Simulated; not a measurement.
# Li10C4, r2SCAN: a self-consistent calculation at fixed positions

Program: an electronic-structure code (development build), plane waves with its own PAW datasets. The cell is a known structure type with other elements put in, then strained and with its atoms displaced. It was generated, and needn't be a real material.

## Input

Lengths are in Å, energies in eV and positions fractional. Keys for the starting density, mixing and convergence are left out.

```yaml
crystal:
  lattice:
    - [-0.003297, 4.271034, -0.009614]
    - [5.43174, -2.139713, 0.002559]
    - [0.638899, 0.010095, -4.693849]
  atoms:
    - { symbol: Li, position: [0.152966, 0.188993, 0.540134] }
    - { symbol: Li, position: [0.997244, 0.785682, 0.948857] }
    - { symbol: Li, position: [0.808837, 0.814456, 0.435077] }
    - { symbol: Li, position: [0.018906, 0.225685, 0.035099] }
    - { symbol: Li, position: [0.818947, 0.433796, 0.698726] }
    - { symbol: Li, position: [0.365874, 0.522632, 0.802193] }
    - { symbol: Li, position: [0.211579, 0.544678, 0.286619] }
    - { symbol: Li, position: [0.612347, 0.438186, 0.208391] }
    - { symbol: Li, position: [0.565555, 0.989272, 0.752579] }
    - { symbol: Li, position: [0.403177, 0.016402, 0.24585] }
    - { symbol: C, position: [0.446072, 0.233991, 0.909156] }
    - { symbol: C, position: [0.191115, 0.770272, 0.586196] }
    - { symbol: C, position: [0.60013, 0.763837, 0.084242] }
    - { symbol: C, position: [0.820378, 0.219154, 0.400518] }
kpoints:
  mp_grid: { grid: [5, 4, 4], shift: [0.0, 0.0, 0.5] }
magnetization:
  spin_polarized: false
scf:
  occupations: { method: gaussian, width: 0.0411 }
  lower_state_search: "off"
hamiltonian:
  pseudopotentials: { kind: paw }
  xc: r2scan
basis:
  ecutwfc: 500
```

## Result

- Free energy: -3044.2853 eV per cell, -217.4489 eV per atom (its zero depends on the PAW datasets)
- Energy extrapolated to zero smearing: -3044.2828 eV per cell
- Valence electrons: 46
- k-points at the start of the run: 40
- Spin: not polarised

Electrons near each atom are the smooth valence density's integral over a sphere (radii in Å: Li 1.40, C 1.06). The spheres may overlap, only waves up to 11 Å⁻¹ are summed, and the values aren't ionic charges.

| Atom | Electrons |
|---|---|
| Li 1 | 4.08 |
| Li 2 | 3.88 |
| Li 3 | 3.83 |
| Li 4 | 3.81 |
| Li 5 | 4.12 |
| Li 6 | 4.01 |
| Li 7 | 3.98 |
| Li 8 | 4.10 |
| Li 9 | 4.29 |
| Li 10 | 4.14 |
| C 11 | 3.70 |
| C 12 | 3.60 |
| C 13 | 3.64 |
| C 14 | 3.69 |

Long-wave Fourier components of the smooth valence density, as its integral over the cell times exp(-iG·r), in electrons:

| h k l | d, Å | Re | Im |
|---|---|---|---|
| 0 1 0 | 5.380 | 0.20 | -1.03 |
| 0 0 1 | 4.694 | 0.40 | -0.34 |
| 1 -1 0 | 3.973 | -1.60 | 0.47 |
| 1 0 0 | 3.967 | -2.12 | 0.06 |
| 0 1 1 | 3.801 | -1.14 | -0.14 |
| 0 1 -1 | 3.321 | -1.02 | 0.03 |
| 1 0 1 | 3.114 | -2.83 | 0.19 |
| 1 -1 -1 | 3.103 | 1.47 | 0.33 |
| 1 -1 1 | 2.966 | 5.92 | -1.88 |
| 1 0 -1 | 2.952 | -6.45 | 0.03 |
| 1 -2 0 | 2.750 | -1.66 | -1.23 |
| 1 1 0 | 2.744 | -0.08 | 0.38 |
| 0 2 0 | 2.690 | -4.74 | 0.95 |
| 1 1 1 | 2.487 | -3.51 | 0.69 |

This state isn't known to be the ground state.
